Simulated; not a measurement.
# PKSe2Sn2Sc2Pd4, r2SCAN: a self-consistent calculation at fixed positions

Program: an electronic-structure code (development build), plane waves with its own PAW datasets. The cell is a stack of two films. It was generated, and needn't be a real material.

## Input

Lengths are in Å, energies in eV and positions fractional. Keys for the starting density, mixing and convergence are left out.

```yaml
crystal:
  lattice:
    - [4.247959, -0.065193, 0.004274]
    - [-2.180439, 3.820893, 0.055368]
    - [0.014978, 0.232691, 15.084259]
  atoms:
    - { symbol: P, position: [0.874442, 0.349408, 0.158053] }
    - { symbol: K, position: [0.310267, 0.067038, 0.368489] }
    - { symbol: Se, position: [0.535713, 0.765493, 0.241858] }
    - { symbol: Se, position: [0.227108, 0.062417, 0.069919] }
    - { symbol: Sn, position: [0.805429, 0.312204, 0.531768] }
    - { symbol: Sn, position: [0.198918, 0.032034, 0.817461] }
    - { symbol: Sc, position: [0.511795, 0.729064, 0.686128] }
    - { symbol: Sc, position: [0.879973, 0.362657, 0.951138] }
    - { symbol: Pd, position: [0.586622, 0.73782, 0.460382] }
    - { symbol: Pd, position: [0.846522, 0.344887, 0.744327] }
    - { symbol: Pd, position: [0.201083, 0.041386, 0.612565] }
    - { symbol: Pd, position: [0.477748, 0.662368, 0.893404] }
kpoints:
  mp_grid: { grid: [5, 5, 2], shift: [0.0, 0.0, 0.5] }
magnetization:
  spin_polarized: false
scf:
  occupations: { method: fermi_dirac, width: 0.0311 }
  lower_state_search: "off"
hamiltonian:
  pseudopotentials: { kind: paw }
  xc: r2scan
basis:
  ecutwfc: 500
```

## Result

- Free energy: -57563.2562 eV per cell, -4796.9380 eV per atom (its zero depends on the PAW datasets)
- Energy extrapolated to zero smearing: -57563.2486 eV per cell
- Valence electrons: 168
- k-points at the start of the run: 25
- Spin: not polarised

Electrons near each atom are the smooth valence density's integral over a sphere (radii in Å: P 1.39, K 1.40, Se 1.40, Sn 1.40, Sc 1.40, Pd 1.40). The spheres may overlap, only waves up to 11 Å⁻¹ are summed, and the values aren't ionic charges.

| Atom | Electrons |
|---|---|
| P 1 | 4.03 |
| K 2 | 8.03 |
| Se 3 | 14.95 |
| Se 4 | 14.90 |
| Sn 5 | 12.45 |
| Sn 6 | 12.49 |
| Sc 7 | 9.73 |
| Sc 8 | 9.61 |
| Pd 9 | 17.38 |
| Pd 10 | 17.56 |
| Pd 11 | 17.47 |
| Pd 12 | 17.56 |

Long-wave Fourier components of the smooth valence density, as its integral over the cell times exp(-iG·r), in electrons:

| h k l | d, Å | Re | Im |
|---|---|---|---|
| 0 0 1 | 15.079 | -7.35 | 31.1 |
| 0 0 2 | 7.540 | 1.25 | 0.78 |
| 0 0 3 | 5.026 | -11.3 | 3.55 |
| 0 1 0 | 3.786 | 14.1 | 4.44 |
| 0 0 4 | 3.770 | 5.82 | 4.46 |
| 1 -1 0 | 3.752 | 2.05 | 7.45 |
| 0 1 1 | 3.699 | 9.80 | -10.8 |
| 1 0 0 | 3.657 | -19.4 | -4.43 |
| 1 -1 -1 | 3.652 | -6.84 | 6.03 |
| 0 1 -1 | 3.645 | -19.8 | 2.20 |
| 1 -1 1 | 3.631 | 6.27 | -10.2 |
| 1 0 1 | 3.568 | 6.15 | 1.47 |
| 1 0 -1 | 3.540 | 6.92 | -27.0 |
| 0 1 2 | 3.425 | -15.7 | -20.3 |

This state isn't known to be the ground state.
